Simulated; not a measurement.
# NaNbO3, PBE: a self-consistent calculation at fixed positions

Program: an electronic-structure code (development build), plane waves with its own PAW datasets. The cell is strained, with displaced atoms. It was generated, and needn't be a real material.

## Input

Lengths are in Å, energies in eV and positions fractional. Keys for the starting density, mixing and convergence are left out.

```yaml
crystal:
  lattice:
    - [3.739234, -0.105498, 0.017784]
    - [-0.105498, 3.996261, 0.028841]
    - [0.017784, 0.028841, 3.703482]
  atoms:
    - { symbol: Na, position: [0.021238, 0.964447, 0.974444] }
    - { symbol: Nb, position: [0.470695, 0.5132, 0.495353] }
    - { symbol: O, position: [0.525216, 0.524683, 0.021191] }
    - { symbol: O, position: [0.966601, 0.473392, 0.446942] }
    - { symbol: O, position: [0.43501, 0.020945, 0.50665] }
kpoints:
  mp_grid: { grid: [5, 5, 5], shift: [0.0, 0.5, 0.0] }
magnetization:
  spin_polarized: false
scf:
  occupations: { method: fermi_dirac }
  lower_state_search: "off"
hamiltonian:
  pseudopotentials: { kind: paw }
  xc: pbe
basis:
  ecutwfc: 420
```

## Result

- Free energy: -7744.6543 eV per cell, -1548.9309 eV per atom (its zero depends on the PAW datasets)
- Energy extrapolated to zero smearing: -7744.6543 eV per cell
- Valence electrons: 40
- k-points at the start of the run: 63
- Spin: not polarised

Electrons near each atom are the smooth valence density's integral over a sphere (radii in Å: Na 1.40, Nb 1.40, O 0.95). The spheres may overlap, only waves up to 11 Å⁻¹ are summed, and the values aren't ionic charges.

| Atom | Electrons |
|---|---|
| Na 1 | 8.36 |
| Nb 2 | 12.83 |
| O 3 | 5.94 |
| O 4 | 5.89 |
| O 5 | 5.78 |

Long-wave Fourier components of the smooth valence density, as the integral over the cell of the density times exp(-iG·r), in electrons:

| h k l | d, Å | Re | Im |
|---|---|---|---|
| 0 1 0 | 3.991 | -6.38 | 1.59 |
| 1 0 0 | 3.735 | -5.53 | -2.63 |
| 0 0 1 | 3.703 | -5.80 | -1.21 |
| 1 -1 0 | 2.805 | 8.27 | -3.08 |
| 0 1 1 | 2.736 | 7.37 | 6.10 |
| 0 1 -1 | 2.694 | 7.93 | -0.49 |
| 1 1 0 | 2.656 | 8.13 | -2.81 |
| 1 0 1 | 2.643 | 8.23 | 1.93 |
| 1 0 -1 | 2.616 | 7.08 | 1.44 |
| 1 -1 -1 | 2.239 | 10.4 | -2.52 |
| 1 -1 1 | 2.232 | 11.1 | 0.03 |
| 1 1 1 | 2.176 | 10.1 | 2.35 |
| 1 1 -1 | 2.140 | 11.1 | -0.10 |
| 0 2 0 | 1.996 | 17.3 | 0.92 |

This state isn't known to be the ground state.
